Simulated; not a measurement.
# UBr4O4N2, LDA: a self-consistent calculation at fixed positions

Program: an electronic-structure code (development build), plane waves with its own PAW datasets. The cell matches entry 4326617 of the Crystallography Open Database, at 1.000 times its volume per atom.

## Input

Lengths are in Å, energies in eV and positions fractional. Keys for the starting density, mixing and convergence are left out.

```yaml
crystal:
  lattice:
    - [6.7769, 0.0, 0.0]
    - [-3.04225, 6.10554, 0.0]
    - [-0.67415, -1.54121, 7.4934]
  atoms:
    - { symbol: U, position: [0.0, 0.5, 0.0] }
    - { symbol: Br, position: [0.39814, 0.68329, 0.85688] }
    - { symbol: Br, position: [0.60186, 0.31671, 0.14312] }
    - { symbol: Br, position: [0.23119, 0.73768, 0.34545] }
    - { symbol: Br, position: [0.76881, 0.26232, 0.65455] }
    - { symbol: O, position: [0.9535, 0.7287, 0.9661] }
    - { symbol: O, position: [0.0465, 0.2713, 0.0339] }
    - { symbol: O, position: [0.2349, 0.2661, 0.4337] }
    - { symbol: O, position: [0.7651, 0.7339, 0.5663] }
    - { symbol: "N", position: [0.2121, 0.0633, 0.7371] }
    - { symbol: "N", position: [0.7879, 0.9367, 0.2629] }
kpoints:
  mp_grid: { grid: [3, 3, 3], shift: [0.5, 0.0, 0.5] }
magnetization:
  spin_polarized: true
scf:
  occupations: { method: methfessel_paxton, width: 0.0172 }
hamiltonian:
  pseudopotentials: { kind: paw }
  xc: lda
basis:
  ecutwfc: 420
```

## Result

- Free energy: -27436.7088 eV per cell, -2494.2463 eV per atom (its zero depends on the PAW datasets)
- Energy extrapolated to zero smearing: -27436.7087 eV per cell
- Valence electrons: 76
- k-points at the start of the run: 14
- Spin: collinear
- Total spin moment of the cell: about 0.0 μB

Electrons near each atom are the smooth valence density's integral over a sphere (radii in Å: U 1.40, Br 1.40, O 0.95, N 1.02). The spheres may overlap, only waves up to 11 Å⁻¹ are summed, and the values aren't ionic charges. The spin moments are the program's own, from other spheres that don't overlap.

| Atom | Electrons | Spin moment, μB |
|---|---|---|
| U 1 | 12.15 | -0.01 |
| Br 2 | 5.90 | -0.28 |
| Br 3 | 5.90 | -0.28 |
| Br 4 | 5.89 | -0.32 |
| Br 5 | 5.89 | -0.32 |
| O 6 | 5.78 | -0.02 |
| O 7 | 5.78 | -0.02 |
| O 8 | 4.98 | -1.89 |
| O 9 | 4.98 | -1.89 |
| N 10 | 3.95 | 2.49 |
| N 11 | 3.95 | 2.49 |

Long-wave Fourier components of the smooth valence density, as the integral over the cell of the density times exp(-iG·r), in electrons:

| h k l | d, Å | Re | Im |
|---|---|---|---|
| 0 0 1 | 7.493 | 12.5 | 0.00 |
| 0 1 0 | 5.980 | -10.5 | 0.00 |
| 1 0 0 | 5.978 | 16.8 | 0.00 |
| 1 -1 0 | 5.778 | -6.16 | 0.00 |
| 0 1 -1 | 5.214 | -10.8 | 0.00 |
| 1 0 -1 | 5.115 | 13.4 | 0.00 |
| 1 -1 1 | 4.645 | -10.9 | 0.00 |
| 1 -1 -1 | 4.510 | -14.5 | 0.00 |
| 1 0 1 | 4.328 | 11.9 | 0.00 |
| 0 1 1 | 4.273 | -13.5 | 0.00 |
| 0 0 2 | 3.747 | 11.0 | 0.00 |
| 0 1 -2 | 3.509 | -3.38 | 0.00 |
| 1 1 0 | 3.493 | -7.73 | 0.00 |
| 1 1 -1 | 3.467 | -11.0 | 0.00 |

This state isn't known to be the ground state. An open f shell has many self-consistent states, and a run often ends in a higher one.
